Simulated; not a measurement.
# B4As8, r2SCAN: a self-consistent calculation at fixed positions

Program: an electronic-structure code (development build), plane waves with its own PAW datasets. The cell is a known structure type with other elements put in, at an estimated volume. It was generated, and needn't be a real material.

## Input

Lengths are in Å, energies in eV and positions fractional. Keys for the starting density, mixing and convergence are left out.

```yaml
crystal:
  lattice:
    - [6.398581, 0.0, 0.0]
    - [0.0, 8.492867, 0.0]
    - [0.0, 0.0, 3.47072]
  atoms:
    - { symbol: B, position: [0.225, 0.841, 0.25] }
    - { symbol: B, position: [0.775, 0.159, 0.75] }
    - { symbol: B, position: [0.725, 0.659, 0.25] }
    - { symbol: B, position: [0.275, 0.341, 0.75] }
    - { symbol: As, position: [0.081, 0.148, 0.25] }
    - { symbol: As, position: [0.919, 0.852, 0.75] }
    - { symbol: As, position: [0.581, 0.352, 0.25] }
    - { symbol: As, position: [0.419, 0.648, 0.75] }
    - { symbol: As, position: [0.122, 0.541, 0.25] }
    - { symbol: As, position: [0.878, 0.459, 0.75] }
    - { symbol: As, position: [0.622, 0.959, 0.25] }
    - { symbol: As, position: [0.378, 0.041, 0.75] }
kpoints:
  mp_grid: { grid: [3, 2, 5], shift: [0.0, 0.0, 0.5] }
magnetization:
  spin_polarized: false
scf:
  occupations: { method: fermi_dirac, width: 0.0733 }
  lower_state_search: "off"
hamiltonian:
  pseudopotentials: { kind: paw }
  xc: r2scan
basis:
  ecutwfc: 500
```

## Result

- Free energy: -39526.4797 eV per cell, -3293.8733 eV per atom (its zero depends on the PAW datasets)
- Energy extrapolated to zero smearing: -39526.4452 eV per cell
- Valence electrons: 132
- k-points at the start of the run: 12
- Spin: not polarised

Electrons near each atom are the smooth valence density's integral over a sphere (radii in Å: B 1.15, As 1.40). The spheres may overlap, only waves up to 11 Å⁻¹ are summed, and the values aren't ionic charges.

| Atom | Electrons |
|---|---|
| B 1 | 2.24 |
| B 2 | 2.24 |
| B 3 | 2.24 |
| B 4 | 2.24 |
| As 5 | 13.82 |
| As 6 | 13.82 |
| As 7 | 13.82 |
| As 8 | 13.82 |
| As 9 | 14.14 |
| As 10 | 14.14 |
| As 11 | 14.14 |
| As 12 | 14.14 |

Long-wave Fourier components of the smooth valence density, as its integral over the cell times exp(-iG·r), in electrons:

| h k l | d, Å | Re | Im |
|---|---|---|---|
| 1 1 0 | 5.111 | -8.13 | 0.00 |
| 1 -1 0 | 5.111 | -8.13 | 0.00 |
| 0 2 0 | 4.246 | 24.7 | 0.00 |
| 1 2 0 | 3.538 | -29.8 | 0.00 |
| 1 -2 0 | 3.538 | 29.8 | 0.00 |
| 0 1 1 | 3.213 | -18.0 | 0.00 |
| 0 1 -1 | 3.213 | 18.0 | 0.00 |
| 2 0 0 | 3.199 | 18.0 | 0.00 |
| 2 1 0 | 2.994 | -15.8 | 0.00 |
| 2 -1 0 | 2.994 | 15.8 | 0.00 |
| 1 1 1 | 2.871 | 12.3 | 0.00 |
| 1 1 -1 | 2.871 | -12.3 | 0.00 |
| 1 -1 1 | 2.871 | 12.3 | 0.00 |
| 1 -1 -1 | 2.871 | -12.3 | 0.00 |

This state isn't known to be the ground state.
